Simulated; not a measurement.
# Rh2Sb2, PBE: a self-consistent calculation at fixed positions

Program: an electronic-structure code (development build), plane waves with its own PAW datasets. The cell is a known structure type with other elements put in, at an estimated volume. It was generated, and needn't be a real material.

## Input

Lengths are in Å, energies in eV and positions fractional. Keys for the starting density, mixing and convergence are left out.

```yaml
crystal:
  lattice:
    - [2.86564627, 2.86564627, 0.0]
    - [-2.86564627, 2.86564627, 0.0]
    - [0.0, 0.0, 5.73129254]
  atoms:
    - { symbol: Rh, position: [0.0, 0.0, 0.0], spin: 4.0 }
    - { symbol: Rh, position: [0.5, 0.5, 0.5], spin: 4.0 }
    - { symbol: Sb, position: [0.0, 0.0, 0.5] }
    - { symbol: Sb, position: [0.5, 0.5, 0.0] }
kpoints:
  mp_grid: { grid: [5, 5, 3], shift: [0.0, 0.0, 0.5] }
magnetization:
  spin_polarized: true
scf:
  occupations: { method: fermi_dirac }
hamiltonian:
  pseudopotentials: { kind: paw }
  xc: pbe
basis:
  ecutwfc: 420
```

## Result

- Free energy: -25774.5023 eV per cell, -6443.6256 eV per atom (its zero depends on the PAW datasets)
- Energy extrapolated to zero smearing: -25774.4382 eV per cell
- Valence electrons: 64
- k-points at the start of the run: 12
- Spin: collinear, with every site's spin moment under 0.01 μB

Electrons near each atom are the smooth valence density's integral over a sphere (radii in Å: Rh 1.40, Sb 1.40). The spheres may overlap, only waves up to 11 Å⁻¹ are summed, and the values aren't ionic charges.

| Atom | Electrons |
|---|---|
| Rh 1 | 16.05 |
| Rh 2 | 16.05 |
| Sb 3 | 12.97 |
| Sb 4 | 12.97 |

Long-wave Fourier components of the smooth valence density, as its integral over the cell times exp(-iG·r), in electrons:

| h k l | d, Å | Re | Im |
|---|---|---|---|
| 0 1 1 | 3.309 | 4.11 | 0.00 |
| 0 1 -1 | 3.309 | 4.11 | 0.00 |
| 1 0 1 | 3.309 | 4.11 | 0.00 |
| 1 0 -1 | 3.309 | 4.11 | 0.00 |
| 0 0 2 | 2.866 | 37.5 | 0.00 |
| 1 1 0 | 2.866 | 37.4 | 0.00 |
| 1 -1 0 | 2.866 | 37.4 | 0.00 |
| 0 2 0 | 2.026 | 25.6 | 0.00 |
| 1 1 2 | 2.026 | 25.6 | 0.00 |
| 1 1 -2 | 2.026 | 25.6 | 0.00 |
| 1 -1 2 | 2.026 | 25.6 | 0.00 |
| 1 -1 -2 | 2.026 | 25.6 | 0.00 |
| 2 0 0 | 2.026 | 25.6 | 0.00 |
| 0 1 3 | 1.728 | 0.67 | 0.00 |

This state isn't known to be the ground state.
